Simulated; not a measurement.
# Sb2Tl4O8, a composed functional: a self-consistent calculation at fixed positions

Program: an electronic-structure code (development build), plane waves with its own PAW datasets. The cell is a known structure type with other elements put in, at an estimated volume. It was generated, and needn't be a real material.

## Input

Lengths are in Å, energies in eV and positions fractional. Keys for the starting density, mixing and convergence are left out.

```yaml
crystal:
  lattice:
    - [0.0, 6.088642, 0.0]
    - [6.181759, -3.044321, 0.0]
    - [3.277774, 0.0, -6.798563]
  atoms:
    - { symbol: Sb, position: [0.17558, 0.35116, 0.77329] }
    - { symbol: Sb, position: [0.82442, 0.64884, 0.22671] }
    - { symbol: Tl, position: [0.8453, 0.6906, 0.745] }
    - { symbol: Tl, position: [0.1547, 0.3094, 0.255] }
    - { symbol: Tl, position: [0.5094, 0.0188, 0.7648] }
    - { symbol: Tl, position: [0.4906, 0.9812, 0.2352] }
    - { symbol: O, position: [0.3333, 0.6666, 0.6176] }
    - { symbol: O, position: [0.6667, 0.3334, 0.3824] }
    - { symbol: O, position: [0.0878, 0.1756, 0.6382] }
    - { symbol: O, position: [0.9122, 0.8244, 0.3618] }
    - { symbol: O, position: [0.3764, 0.286, 0.9215] }
    - { symbol: O, position: [0.0904, 0.714, 0.0785] }
    - { symbol: O, position: [0.6236, 0.714, 0.0785] }
    - { symbol: O, position: [0.9096, 0.286, 0.9215] }
kpoints:
  mp_grid: { grid: [4, 3, 3], shift: [0.0, 0.0, 0.0] }
magnetization:
  spin_polarized: false
scf:
  occupations: { method: methfessel_paxton, width: 0.1822 }
  lower_state_search: "off"
hamiltonian:
  pseudopotentials: { kind: paw }
  xc: { exchange: { rpw86: 0.83, rpbe: 0.17 }, correlation: lyp }
basis:
  ecutwfc: 420
```

## Result

- Free energy: -63623.8927 eV per cell, -4544.5638 eV per atom (its zero depends on the PAW datasets)
- Energy extrapolated to zero smearing: -63623.8882 eV per cell
- Valence electrons: 130
- k-points at the start of the run: 19
- Spin: not polarised

Electrons near each atom are the smooth valence density's integral over a sphere (radii in Å: Sb 1.40, Tl 1.40, O 0.95). The spheres may overlap, only waves up to 11 Å⁻¹ are summed, and the values aren't ionic charges.

| Atom | Electrons |
|---|---|
| Sb 1 | 15.23 |
| Sb 2 | 15.23 |
| Tl 3 | 11.06 |
| Tl 4 | 11.06 |
| Tl 5 | 11.09 |
| Tl 6 | 11.09 |
| O 7 | 5.72 |
| O 8 | 5.72 |
| O 9 | 5.73 |
| O 10 | 5.73 |
| O 11 | 5.78 |
| O 12 | 5.78 |
| O 13 | 5.78 |
| O 14 | 5.78 |

Long-wave Fourier components of the smooth valence density, as its integral over the cell times exp(-iG·r), in electrons:

| h k l | d, Å | Re | Im |
|---|---|---|---|
| 0 0 1 | 6.799 | 9.51 | 0.00 |
| 0 1 1 | 5.685 | 10.4 | 0.00 |
| 0 1 0 | 5.568 | -6.90 | 0.00 |
| 1 0 0 | 5.342 | 7.21 | 0.00 |
| 1 -1 0 | 5.342 | 7.21 | 0.00 |
| 1 0 1 | 4.704 | 13.2 | 0.00 |
| 1 -1 -1 | 4.704 | 13.2 | 0.00 |
| 1 0 -1 | 3.831 | -15.1 | 0.00 |
| 1 -1 1 | 3.831 | -15.1 | 0.00 |
| 0 1 2 | 3.704 | 19.8 | 0.00 |
| 0 1 -1 | 3.608 | -16.0 | 0.00 |
| 0 0 2 | 3.399 | -38.9 | 0.00 |
| 1 1 1 | 3.395 | -13.5 | 0.00 |
| 1 -2 -1 | 3.395 | -13.5 | 0.00 |

This state isn't known to be the ground state.
